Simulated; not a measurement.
# Rh2Sb2Re, PBEsol: a self-consistent calculation at fixed positions

Program: an electronic-structure code (development build), plane waves with its own PAW datasets. The cell is a known structure type with other elements put in, at an estimated volume. It was generated, and needn't be a real material.

## Input

Lengths are in Å, energies in eV and positions fractional. Keys for the starting density, mixing and convergence are left out.

```yaml
crystal:
  lattice:
    - [0.0, 4.200444, 0.0]
    - [4.200444, 0.0, 0.0]
    - [2.100222, 2.100222, -5.186326]
  atoms:
    - { symbol: Rh, position: [0.75, 0.25, 0.5] }
    - { symbol: Rh, position: [0.25, 0.75, 0.5] }
    - { symbol: Sb, position: [0.375, 0.375, 0.25] }
    - { symbol: Sb, position: [0.625, 0.625, 0.75] }
    - { symbol: Re, position: [0.0, 0.0, 0.0] }
kpoints:
  mp_grid: { grid: [5, 5, 4], shift: [0.0, 0.0, 0.0] }
magnetization:
  spin_polarized: false
scf:
  occupations: { method: gaussian, width: 0.011 }
  lower_state_search: "off"
hamiltonian:
  pseudopotentials: { kind: paw }
  xc: pbesol
basis:
  ecutwfc: 420
```

## Result

- Free energy: -36226.4064 eV per cell, -7245.2813 eV per atom (its zero depends on the PAW datasets)
- Energy extrapolated to zero smearing: -36226.4060 eV per cell
- Valence electrons: 79
- k-points at the start of the run: 33
- Spin: not polarised

Electrons near each atom are the smooth valence density's integral over a sphere (radii in Å: Rh 1.40, Sb 1.40, Re 1.40). The spheres may overlap, only waves up to 11 Å⁻¹ are summed, and the values aren't ionic charges.

| Atom | Electrons |
|---|---|
| Rh 1 | 16.68 |
| Rh 2 | 16.68 |
| Sb 3 | 13.60 |
| Sb 4 | 13.60 |
| Re 5 | 13.12 |

Long-wave Fourier components of the smooth valence density, as its integral over the cell times exp(-iG·r), in electrons:

| h k l | d, Å | Re | Im |
|---|---|---|---|
| 0 0 1 | 5.186 | -16.8 | 0.00 |
| 0 1 0 | 3.893 | -4.72 | 0.00 |
| 0 1 1 | 3.893 | -4.72 | 0.00 |
| 1 0 0 | 3.893 | -4.72 | 0.00 |
| 1 0 1 | 3.893 | -4.72 | 0.00 |
| 1 1 1 | 2.970 | 4.28 | 0.00 |
| 1 -1 0 | 2.970 | 4.28 | 0.00 |
| 0 1 2 | 2.670 | 18.4 | 0.00 |
| 0 1 -1 | 2.670 | 18.4 | 0.00 |
| 1 0 2 | 2.670 | 18.4 | 0.00 |
| 1 0 -1 | 2.670 | 18.4 | 0.00 |
| 0 0 2 | 2.593 | 10.0 | 0.00 |
| 1 1 0 | 2.577 | 25.4 | 0.00 |
| 1 1 2 | 2.577 | 25.4 | 0.00 |

This state isn't known to be the ground state.
